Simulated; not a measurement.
# K2NaAlF6, a composed functional: a self-consistent calculation at fixed positions

Program: an electronic-structure code (development build), plane waves with its own PAW datasets. The cell is strained, with displaced atoms. It was generated, and needn't be a real material.

## Input

Lengths are in Å, energies in eV and positions fractional. Keys for the starting density, mixing and convergence are left out.

```yaml
crystal:
  lattice:
    - [0.022259, 4.061919, 4.042643]
    - [4.088583, 0.012598, 4.052304]
    - [4.075497, 4.058495, 0.025683]
  atoms:
    - { symbol: K, position: [0.283747, 0.23671, 0.203527] }
    - { symbol: K, position: [0.719338, 0.764775, 0.745668] }
    - { symbol: Na, position: [0.53705, 0.485718, 0.493834] }
    - { symbol: Al, position: [0.032687, 0.009182, 0.992856] }
    - { symbol: F, position: [0.757293, 0.243775, 0.223651] }
    - { symbol: F, position: [0.204863, 0.773961, 0.265661] }
    - { symbol: F, position: [0.232938, 0.815098, 0.729501] }
    - { symbol: F, position: [0.78714, 0.206271, 0.778751] }
    - { symbol: F, position: [0.214393, 0.224006, 0.795889] }
    - { symbol: F, position: [0.762917, 0.793349, 0.203967] }
kpoints:
  mp_grid: { grid: [4, 4, 4], shift: [0.0, 0.5, 0.5] }
magnetization:
  spin_polarized: false
scf:
  occupations: { method: fermi_dirac }
  lower_state_search: "off"
hamiltonian:
  pseudopotentials: { kind: paw }
  xc:
    exchange: { pbe: { weight: 1.0, kappa: 0.921, mu: 0.2429 } }
    correlation: pbe
basis:
  ecutwfc: 420
```

## Result

- Free energy: -10001.4861 eV per cell, -1000.1486 eV per atom (its zero depends on the PAW datasets)
- Energy extrapolated to zero smearing: -10001.4861 eV per cell
- Valence electrons: 72
- k-points at the start of the run: 32
- Spin: not polarised

Electrons near each atom are the smooth valence density's integral over a sphere (radii in Å: K 1.40, Na 1.40, Al 1.40, F 0.96). The spheres may overlap, only waves up to 11 Å⁻¹ are summed, and the values aren't ionic charges.

| Atom | Electrons |
|---|---|
| K 1 | 7.86 |
| K 2 | 7.85 |
| Na 3 | 8.59 |
| Al 4 | 4.69 |
| F 5 | 6.76 |
| F 6 | 6.76 |
| F 7 | 6.76 |
| F 8 | 6.77 |
| F 9 | 6.85 |
| F 10 | 6.75 |

Long-wave Fourier components of the smooth valence density, as the integral over the cell of the density times exp(-iG·r), in electrons:

| h k l | d, Å | Re | Im |
|---|---|---|---|
| 1 1 1 | 4.703 | -2.33 | 0.54 |
| 0 1 0 | 4.684 | 3.18 | -1.27 |
| 1 0 0 | 4.669 | -2.69 | 1.89 |
| 0 0 1 | 4.664 | -0.20 | -0.03 |
| 0 1 1 | 4.071 | 8.73 | -2.14 |
| 1 0 1 | 4.054 | 8.56 | 1.02 |
| 1 1 0 | 4.035 | 8.75 | -2.16 |
| 1 2 1 | 2.878 | 7.02 | 3.54 |
| 1 1 2 | 2.876 | 5.53 | 3.16 |
| 1 -1 0 | 2.869 | 6.82 | -2.68 |
| 2 1 1 | 2.865 | 6.01 | -1.44 |
| 0 1 -1 | 2.854 | 6.69 | -6.35 |
| 1 0 -1 | 2.853 | 5.58 | -1.12 |
| 1 2 2 | 2.460 | -8.70 | 0.65 |

This state isn't known to be the ground state.
